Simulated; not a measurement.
# Li2Br4Rb2Cl, PBE: a self-consistent calculation at fixed positions

Program: an electronic-structure code (development build), plane waves with its own PAW datasets. The cell is a crystal's, with a point defect. It was generated, and needn't be a real material.

## Input

Lengths are in Å, energies in eV and positions fractional. Keys for the starting density, mixing and convergence are left out.

```yaml
crystal:
  lattice:
    - [-0.004545, 4.463256, 0.002223]
    - [7.800701, -2.239501, -0.016663]
    - [0.015745, -0.003899, -7.886273]
  atoms:
    - { symbol: Li, position: [0.112131, 0.206629, 0.251777] }
    - { symbol: Li, position: [0.90891, 0.793334, 0.751346] }
    - { symbol: Br, position: [0.998846, 0.016585, 0.013108] }
    - { symbol: Br, position: [0.990448, 0.998245, 0.501491] }
    - { symbol: Br, position: [0.310103, 0.615862, 0.755958] }
    - { symbol: Br, position: [0.716478, 0.383194, 0.252138] }
    - { symbol: Rb, position: [0.610384, 0.237998, 0.752987] }
    - { symbol: Rb, position: [0.370037, 0.754812, 0.255665] }
    - { symbol: Cl, position: [0.16892, 0.393592, 0.001082] }
kpoints:
  mp_grid: { grid: [4, 3, 3], shift: [0.5, 0.0, 0.0] }
magnetization:
  spin_polarized: false
scf:
  occupations: { method: fermi_dirac }
  lower_state_search: "off"
hamiltonian:
  pseudopotentials: { kind: paw }
  xc: pbe
total_charge: 2
basis:
  ecutwfc: 420
```

## Result

- Free energy: -19171.7826 eV per cell, -2130.1981 eV per atom (its zero depends on the PAW datasets)
- Energy extrapolated to zero smearing: -19171.6595 eV per cell
- Valence electrons: 57
- k-points at the start of the run: 18
- Spin: not polarised

Electrons near each atom are the smooth valence density's integral over a sphere (radii in Å: Li 1.40, Br 1.40, Rb 1.40, Cl 1.28). The spheres may overlap, only waves up to 11 Å⁻¹ are summed, and the values aren't ionic charges.

| Atom | Electrons |
|---|---|
| Li 1 | 2.77 |
| Li 2 | 2.52 |
| Br 3 | 5.94 |
| Br 4 | 5.96 |
| Br 5 | 5.85 |
| Br 6 | 5.86 |
| Rb 7 | 7.43 |
| Rb 8 | 7.41 |
| Cl 9 | 5.96 |

Long-wave Fourier components of the smooth valence density, as its integral over the cell times exp(-iG·r), in electrons:

| h k l | d, Å | Re | Im |
|---|---|---|---|
| 0 0 1 | 7.886 | 6.24 | -0.56 |
| 0 1 0 | 7.798 | 0.59 | -4.54 |
| 0 1 1 | 5.556 | -2.71 | -4.31 |
| 0 1 -1 | 5.534 | -6.45 | -4.21 |
| 1 -1 0 | 4.293 | 0.87 | 5.28 |
| 1 0 0 | 4.289 | 3.77 | -4.42 |
| 0 0 2 | 3.943 | -10.5 | 0.27 |
| 0 2 0 | 3.899 | -4.12 | 3.16 |
| 1 -1 -1 | 3.774 | -2.13 | 4.09 |
| 1 0 1 | 3.768 | -0.20 | -5.25 |
| 1 -1 1 | 3.768 | 3.44 | 5.02 |
| 1 0 -1 | 3.767 | 4.22 | -2.84 |
| 0 1 2 | 3.525 | 7.46 | -3.68 |
| 0 1 -2 | 3.513 | 8.25 | -2.05 |

This state isn't known to be the ground state.
